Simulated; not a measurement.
# Si4Eu2Au4, r2SCAN: a self-consistent calculation at fixed positions

Program: an electronic-structure code (development build), plane waves with its own PAW datasets. The cell matches entry 1510397 of the Crystallography Open Database, at 0.978 times its volume per atom.

## Input

Lengths are in Å, energies in eV and positions fractional. Keys for the starting density, mixing and convergence are left out.

```yaml
crystal:
  lattice:
    - [-2.16499227, 2.16499227, 5.02385415]
    - [4.32998455, -4.32998455, 10.0477083]
    - [2.16499227, 2.16499227, -5.02385415]
  symmetry: { detect: false, time_reversal: true }
  atoms:
    - { symbol: Si, position: [0.38, 0.19, 0.0] }
    - { symbol: Si, position: [0.38, 0.69, 0.0] }
    - { symbol: Si, position: [0.62, 0.31, 0.0] }
    - { symbol: Si, position: [0.62, 0.81, 0.0] }
    - { symbol: Eu, position: [0.0, 0.0, 0.0], spin: 7.0 }
    - { symbol: Eu, position: [0.0, 0.5, 0.0], spin: 7.0 }
    - { symbol: Au, position: [0.75, 0.125, 0.5] }
    - { symbol: Au, position: [0.75, 0.625, 0.5] }
    - { symbol: Au, position: [0.25, 0.375, 0.5] }
    - { symbol: Au, position: [0.25, 0.875, 0.5] }
kpoints:
  mp_grid: { grid: [5, 3, 6], shift: [0.5, 0.5, 0.5] }
magnetization:
  spin_polarized: true
scf:
  occupations: { method: fermi_dirac }
  lower_state_search: standard
hamiltonian:
  pseudopotentials: { kind: paw }
  xc: r2scan
basis:
  ecutwfc: 500
```

## Result

- Free energy: -72776.5342 eV per cell, -7277.6534 eV per atom (its zero depends on the PAW datasets)
- Energy extrapolated to zero smearing: -72776.4309 eV per cell
- Valence electrons: 126
- k-points at the start of the run: 45
- Spin: collinear
- Total spin moment of the cell: about 0.0 μB

Electrons near each atom are the smooth valence density's integral over a sphere (radii in Å: Si 1.40, Eu 1.40, Au 1.40). The spheres may overlap, only waves up to 11 Å⁻¹ are summed, and the values aren't ionic charges. The spin moments are the program's own, from other spheres that don't overlap.

| Atom | Electrons | Spin moment, μB |
|---|---|---|
| Si 1 | 3.58 | 0.00 |
| Si 2 | 3.58 | 0.00 |
| Si 3 | 3.58 | 0.00 |
| Si 4 | 3.58 | 0.00 |
| Eu 5 | 14.80 | -6.74 |
| Eu 6 | 14.80 | 6.74 |
| Au 7 | 18.10 | 0.00 |
| Au 8 | 18.10 | 0.00 |
| Au 9 | 18.10 | 0.00 |
| Au 10 | 18.10 | 0.00 |

Long-wave Fourier components of the smooth valence density, as its integral over the cell times exp(-iG·r), in electrons:

| h k l | d, Å | Re | Im |
|---|---|---|---|
| 1 2 -1 | 5.024 | -35.6 | 0.00 |
| 0 2 0 | 3.977 | 18.2 | 0.00 |
| 1 0 -1 | 3.977 | 18.2 | 0.00 |
| 0 2 -1 | 3.977 | 18.2 | 0.00 |
| 1 0 0 | 3.977 | 18.2 | 0.00 |
| 1 -2 0 | 3.062 | -23.6 | 0.00 |
| 0 0 1 | 3.062 | -23.6 | 0.00 |
| 1 4 -1 | 2.649 | 18.8 | 0.00 |
| 1 4 -2 | 2.649 | 18.8 | 0.00 |
| 2 2 -2 | 2.649 | 18.8 | 0.00 |
| 2 2 -1 | 2.649 | 18.8 | 0.00 |
| 0 4 -1 | 2.615 | 58.0 | 0.00 |
| 2 0 -1 | 2.615 | 58.0 | 0.00 |
| 1 2 0 | 2.615 | 58.0 | 0.00 |

This state isn't known to be the ground state.
